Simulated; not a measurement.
# AgAuP2Eu2, PBE: a self-consistent calculation at fixed positions

Program: an electronic-structure code (development build), plane waves with its own PAW datasets. The cell is a crystal's, with a point defect. It was generated, and needn't be a real material.

## Input

Lengths are in Å, energies in eV and positions fractional. Keys for the starting density, mixing and convergence are left out.

```yaml
crystal:
  lattice:
    - [2.218862, 3.83274, -0.034419]
    - [-2.223469, 3.835401, 0.054372]
    - [-0.162774, 0.021118, 8.162132]
  atoms:
    - { symbol: Ag, position: [0.314203, 0.337898, 0.748706] }
    - { symbol: Au, position: [0.678827, 0.659285, 0.246285] }
    - { symbol: P, position: [0.320587, 0.336211, 0.253017] }
    - { symbol: P, position: [0.677282, 0.64993, 0.759024] }
    - { symbol: Eu, position: [0.029727, 0.985337, 0.005065] }
    - { symbol: Eu, position: [0.008744, 0.989216, 0.504032] }
kpoints:
  mp_grid: { grid: [5, 5, 3], shift: [0.0, 0.5, 0.0] }
magnetization:
  spin_polarized: false
scf:
  occupations: { method: fermi_dirac }
  lower_state_search: "off"
hamiltonian:
  pseudopotentials: { kind: paw }
  xc: pbe
basis:
  ecutwfc: 420
```

## Result

- Free energy: -39775.7574 eV per cell, -6629.2929 eV per atom (its zero depends on the PAW datasets)
- Energy extrapolated to zero smearing: -39774.8611 eV per cell
- Valence electrons: 82
- k-points at the start of the run: 38
- Spin: not polarised

Electrons near each atom are the smooth valence density's integral over a sphere (radii in Å: Ag 1.40, Au 1.40, P 1.39, Eu 1.40). The spheres may overlap, only waves up to 11 Å⁻¹ are summed, and the values aren't ionic charges.

| Atom | Electrons |
|---|---|
| Ag 1 | 18.19 |
| Au 2 | 17.93 |
| P 3 | 4.50 |
| P 4 | 4.48 |
| Eu 5 | 14.70 |
| Eu 6 | 14.68 |

Long-wave Fourier components of the smooth valence density, as its integral over the cell times exp(-iG·r), in electrons:

| h k l | d, Å | Re | Im |
|---|---|---|---|
| 0 0 1 | 8.157 | 0.44 | 0.07 |
| 0 0 2 | 4.079 | -11.2 | -1.87 |
| 0 1 0 | 3.844 | 4.84 | 1.10 |
| 1 0 0 | 3.840 | 8.78 | -3.63 |
| 1 1 0 | 3.834 | 4.52 | -1.10 |
| 0 1 1 | 3.528 | 18.9 | 0.34 |
| 1 0 -1 | 3.518 | -20.7 | -1.01 |
| 1 1 1 | 3.477 | -18.6 | -2.67 |
| 1 1 -1 | 3.463 | 18.2 | -0.70 |
| 1 0 1 | 3.433 | 19.9 | -0.75 |
| 0 1 -1 | 3.428 | -19.0 | 1.23 |
| 0 1 2 | 2.851 | 32.7 | 1.69 |
| 1 0 -2 | 2.842 | 29.0 | -0.24 |
| 1 1 2 | 2.801 | 31.9 | -1.88 |

This state isn't known to be the ground state.
